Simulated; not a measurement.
# Dy2Cl2O4H4, r2SCAN: a self-consistent calculation at fixed positions

Program: an electronic-structure code (development build), plane waves with its own PAW datasets. The cell is strained, with displaced atoms. It was generated, and needn't be a real material.

## Input

Lengths are in Å, energies in eV and positions fractional. Keys for the starting density, mixing and convergence are left out.

```yaml
crystal:
  lattice:
    - [6.335018, -0.008942, -0.005462]
    - [-0.005264, 3.720456, -0.001146]
    - [-2.09986, 0.000979, 6.422354]
  atoms:
    - { symbol: Dy, position: [0.268693, 0.244034, 0.10856] }
    - { symbol: Dy, position: [0.704525, 0.772967, 0.889219] }
    - { symbol: Cl, position: [0.23892, 0.759138, 0.434838] }
    - { symbol: Cl, position: [0.74502, 0.236603, 0.562472] }
    - { symbol: O, position: [0.094081, 0.766398, 0.906367] }
    - { symbol: O, position: [0.907994, 0.24758, 0.088175] }
    - { symbol: H, position: [0.122294, 0.745129, 0.762047] }
    - { symbol: H, position: [0.869769, 0.301707, 0.22301] }
    - { symbol: O, position: [0.539275, 0.744334, 0.150942] }
    - { symbol: O, position: [0.453808, 0.258751, 0.837957] }
    - { symbol: H, position: [0.660055, 0.739676, 0.297779] }
    - { symbol: H, position: [0.33883, 0.238223, 0.716385] }
kpoints:
  mp_grid: { grid: [3, 5, 3], shift: [0.5, 0.5, 0.0] }
magnetization:
  spin_polarized: false
scf:
  occupations: { method: fermi_dirac }
  lower_state_search: standard
hamiltonian:
  pseudopotentials: { kind: paw }
  xc: r2scan
basis:
  ecutwfc: 500
```

## Result

- Free energy: -25747.0155 eV per cell, -2145.5846 eV per atom (its zero depends on the PAW datasets)
- Energy extrapolated to zero smearing: -25746.7535 eV per cell
- Valence electrons: 82
- k-points at the start of the run: 23
- Spin: not polarised

Electrons near each atom are the smooth valence density's integral over a sphere (radii in Å: Dy 1.40, Cl 1.28, O 0.95, H 0.66). The spheres may overlap, only waves up to 11 Å⁻¹ are summed, and the values aren't ionic charges.

| Atom | Electrons |
|---|---|
| Dy 1 | 17.69 |
| Dy 2 | 17.67 |
| Cl 3 | 6.24 |
| Cl 4 | 6.23 |
| O 5 | 5.83 |
| O 6 | 5.85 |
| H 7 | 0.86 |
| H 8 | 0.89 |
| O 9 | 5.81 |
| O 10 | 5.94 |
| H 11 | 0.86 |
| H 12 | 1.20 |

Long-wave Fourier components of the smooth valence density, as its integral over the cell times exp(-iG·r), in electrons:

| h k l | d, Å | Re | Im |
|---|---|---|---|
| 0 0 1 | 6.420 | 31.4 | 0.52 |
| 1 0 0 | 6.020 | -7.85 | -0.84 |
| 1 0 -1 | 5.290 | 13.8 | 1.33 |
| 1 0 1 | 3.835 | -17.2 | -2.35 |
| 0 1 0 | 3.720 | 3.17 | -0.15 |
| 1 0 -2 | 3.290 | 18.5 | 1.68 |
| 0 1 -1 | 3.220 | 12.2 | -1.42 |
| 0 1 1 | 3.218 | -9.23 | 1.18 |
| 0 0 2 | 3.210 | 8.84 | 0.05 |
| 1 -1 0 | 3.169 | 15.3 | 2.84 |
| 1 1 0 | 3.161 | -14.9 | -0.69 |
| 2 0 -1 | 3.125 | -10.6 | -3.16 |
| 1 -1 -1 | 3.046 | 14.7 | 3.00 |
| 1 1 -1 | 3.040 | -11.1 | -1.61 |

This state isn't known to be the ground state.
